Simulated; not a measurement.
# YIr2B2, HSE06 with spin-orbit coupling: a self-consistent calculation at fixed positions

Program: an electronic-structure code (development build), plane waves with its own PAW datasets. The cell is a known structure type with other elements put in, then strained and with its atoms displaced. It was generated, and needn't be a real material.

## Input

Lengths are in Å, energies in eV and positions fractional. Keys for the starting density, mixing and convergence are left out.

```yaml
crystal:
  lattice:
    - [0.021287, 3.710699, 0.034602]
    - [3.682172, 0.021287, 0.00227]
    - [1.84875, 1.820579, -4.871299]
  atoms:
    - { symbol: "Y", position: [0.015248, 0.994925, 0.979811] }
    - { symbol: Ir, position: [0.735654, 0.284873, 0.511225] }
    - { symbol: Ir, position: [0.230526, 0.710984, 0.516322] }
    - { symbol: B, position: [0.415698, 0.342436, 0.245286] }
    - { symbol: B, position: [0.603115, 0.619224, 0.77889] }
kpoints:
  mp_grid: { grid: [3, 3, 2], shift: [0, 0, 0] }
magnetization:
  noncollinear: true
  spin_orbit: true
scf:
  occupations: { method: fermi_dirac }
hamiltonian:
  pseudopotentials: { kind: paw_fr }
  xc: hse06
basis:
  ecutwfc: 420
```

## Result

The hybrid ran on the mesh above. Its free energy and density were then corrected to a 5×5×4 mesh, by adding the change that a PBE run showed between the two meshes.

- Free energy: -28059.0174 eV per cell, -5611.8035 eV per atom (its zero depends on the PAW datasets)
- Valence electrons: 51
- k-points at the start of the run: 10
- Spin: spinor wavefunctions, with every site's spin moment under 0.01 μB

Electrons near each atom are the smooth valence density's integral over a sphere (radii in Å: Y 1.40, Ir 1.40, B 1.15). The spheres may overlap, only waves up to 11 Å⁻¹ are summed, and the values aren't ionic charges.

| Atom | Electrons |
|---|---|
| Y 1 | 8.98 |
| Ir 2 | 16.57 |
| Ir 3 | 16.54 |
| B 4 | 2.84 |
| B 5 | 2.92 |

Long-wave Fourier components of the smooth valence density, as its integral over the cell times exp(-iG·r), in electrons:

| h k l | d, Å | Re | Im |
|---|---|---|---|
| 0 0 1 | 4.889 | -19.0 | 3.38 |
| 1 0 0 | 3.490 | 3.73 | -0.39 |
| 1 0 1 | 3.447 | 4.02 | 0.47 |
| 0 1 0 | 3.447 | -1.19 | -0.12 |
| 0 1 1 | 3.445 | 8.11 | 0.49 |
| 1 1 1 | 2.629 | -10.2 | -0.31 |
| 1 -1 0 | 2.599 | -10.2 | -2.49 |
| 1 0 -1 | 2.472 | 4.26 | -0.95 |
| 0 0 2 | 2.445 | 17.3 | -1.41 |
| 0 1 -1 | 2.442 | 8.98 | 0.27 |
| 0 1 2 | 2.439 | 1.53 | 1.58 |
| 1 0 2 | 2.426 | 4.80 | 0.36 |
| 1 1 0 | 2.329 | 17.9 | 1.47 |
| 1 -1 -1 | 2.306 | 17.9 | 1.56 |

This state isn't known to be the ground state.
